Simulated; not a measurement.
# Ge2Ni2Pr, r2SCAN +U with spin-orbit coupling: a self-consistent calculation at fixed positions

Program: an electronic-structure code (development build), plane waves with its own PAW datasets. The cell is a known structure type with other elements put in, at an estimated volume. It was generated, and needn't be a real material.

## Input

Lengths are in Å, energies in eV and positions fractional. Keys for the starting density, mixing and convergence are left out.

```yaml
crystal:
  lattice:
    - [0.0, 4.149043, 0.0]
    - [4.149043, 0.0, 0.0]
    - [2.074521, 2.074521, -4.934357]
  atoms:
    - { symbol: Ge, position: [0.3708, 0.3708, 0.2584] }
    - { symbol: Ge, position: [0.6292, 0.6292, 0.7416] }
    - { symbol: Ni, position: [0.25, 0.75, 0.5] }
    - { symbol: Ni, position: [0.75, 0.25, 0.5] }
    - { symbol: Pr, position: [0.0, 0.0, 0.0] }
kpoints:
  mp_grid: { grid: [5, 5, 4], shift: [0.0, 0.0, 0.5] }
magnetization:
  noncollinear: true
  spin_orbit: true
scf:
  occupations: { method: fermi_dirac }
hamiltonian:
  pseudopotentials: { kind: paw_fr }
  xc: r2scan
  hubbard:
    projectors: all-electron-ortho-atomic
    sites: [{ species: Pr, l: f, u_eff: 3.73 }]
basis:
  ecutwfc: 500
```

## Result

- Free energy: -27222.5153 eV per cell, -5444.5031 eV per atom (its zero depends on the PAW datasets)
- Energy extrapolated to zero smearing: -27222.4568 eV per cell
- Valence electrons: 77
- k-points at the start of the run: 30
- Spin: spinor wavefunctions, with every site's spin moment under 0.01 μB

Electrons near each atom are the smooth valence density's integral over a sphere (radii in Å: Ge 1.40, Ni 1.38, Pr 1.40). The spheres may overlap, only waves up to 11 Å⁻¹ are summed, and the values aren't ionic charges.

| Atom | Electrons |
|---|---|
| Ge 1 | 13.27 |
| Ge 2 | 13.27 |
| Ni 3 | 17.83 |
| Ni 4 | 17.83 |
| Pr 5 | 10.47 |

Eigenvalues of the Hubbard occupation matrices (spin and orbital together):

- Pr 5 4f: 0.01 0.01 0.01 0.01 0.01 0.01 0.01 0.01 0.02 0.02 0.02 0.02 0.99 0.99

Long-wave Fourier components of the smooth valence density, as its integral over the cell times exp(-iG·r), in electrons:

| h k l | d, Å | Re | Im |
|---|---|---|---|
| 0 0 1 | 4.934 | -24.4 | 0.00 |
| 0 1 0 | 3.825 | -7.66 | 0.00 |
| 0 1 1 | 3.825 | -7.66 | 0.00 |
| 1 0 0 | 3.825 | -7.66 | 0.00 |
| 1 0 1 | 3.825 | -7.66 | 0.00 |
| 1 -1 0 | 2.934 | -2.59 | 0.00 |
| 1 1 1 | 2.934 | -2.60 | 0.00 |
| 0 1 2 | 2.578 | 17.7 | 0.00 |
| 0 1 -1 | 2.578 | 17.7 | 0.00 |
| 1 0 2 | 2.578 | 17.7 | 0.00 |
| 1 0 -1 | 2.578 | 17.7 | 0.00 |
| 1 1 0 | 2.522 | 28.0 | 0.00 |
| 1 1 2 | 2.522 | 28.1 | 0.00 |
| 1 -1 1 | 2.522 | 28.0 | 0.00 |

A later search on this cell and these settings reached a state 363 meV per atom lower, so the state above isn't the ground state. An open f shell has many self-consistent states, and a run often ends in a higher one.
